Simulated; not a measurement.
# ScF3CN, a composed functional: a self-consistent calculation at fixed positions

Program: an electronic-structure code (development build), plane waves with its own PAW datasets. The system is an isolated atom, molecule or cluster in a periodic box.

## Input

Lengths are in Å, energies in eV and positions fractional. Keys for the starting density, mixing and convergence are left out.

```yaml
crystal:
  lattice:
    - [17.500129, 0.0, 0.0]
    - [0.0, 17.500129, 0.0]
    - [0.0, 0.0, 17.500129]
  atoms:
    - { symbol: Sc, position: [0.5, 0.5, 0.5] }
    - { symbol: F, position: [0.618694923, 0.5, 0.5] }
    - { symbol: F, position: [0.5, 0.618694923, 0.5] }
    - { symbol: F, position: [0.381305077, 0.5, 0.5] }
    - { symbol: C, position: [0.5, 0.364461969, 0.5] }
    - { symbol: "N", position: [0.5, 0.298176743, 0.5] }
kpoints:
  mp_grid: { grid: [1, 1, 1], shift: [0, 0, 0] }
magnetization:
  spin_polarized: false
scf:
  occupations: { method: fermi_dirac }
hamiltonian:
  pseudopotentials: { kind: paw }
  xc:
    exchange: pbe
    correlation: pbe
    exx: { coeff: 0.409, omega: 0.206 }
total_charge: -1
basis:
  ecutwfc: 420
```

## Result

- Free energy: -5200.6364 eV per cell, -866.7727 eV per atom (its zero depends on the PAW datasets)
- Valence electrons: 42
- k-points at the start of the run: 1
- Spin: not polarised

Electrons near each atom are the smooth valence density's integral over a sphere (radii in Å: Sc 1.40, F 0.96, C 1.06, N 1.02). The spheres may overlap, only waves up to 11 Å⁻¹ are summed, and the values aren't ionic charges.

| Atom | Electrons |
|---|---|
| Sc 1 | 9.32 |
| F 2 | 6.72 |
| F 3 | 6.72 |
| F 4 | 6.72 |
| C 5 | 4.61 |
| N 6 | 5.27 |

Long-wave Fourier components of the smooth valence density, as its integral over the cell times exp(-iG·r), in electrons:

| h k l | d, Å | Re | Im |
|---|---|---|---|
| 0 0 1 | 17.500 | -41.5 | 0.00 |
| 0 1 0 | 17.500 | -34.3 | -3.09 |
| 1 0 0 | 17.500 | -37.4 | 0.00 |
| 0 1 1 | 12.374 | 33.9 | 3.00 |
| 0 1 -1 | 12.374 | 33.9 | 3.00 |
| 1 0 1 | 12.374 | 37.0 | 0.00 |
| 1 0 -1 | 12.374 | 37.0 | 0.00 |
| 1 1 0 | 12.374 | 29.9 | 3.00 |
| 1 -1 0 | 12.374 | 29.9 | -3.00 |
| 1 1 1 | 10.104 | -29.5 | -2.92 |
| 1 1 -1 | 10.104 | -29.5 | -2.92 |
| 1 -1 1 | 10.104 | -29.5 | 2.92 |
| 1 -1 -1 | 10.104 | -29.5 | 2.92 |
| 0 0 2 | 8.750 | 40.0 | 0.00 |

This state isn't known to be the ground state.
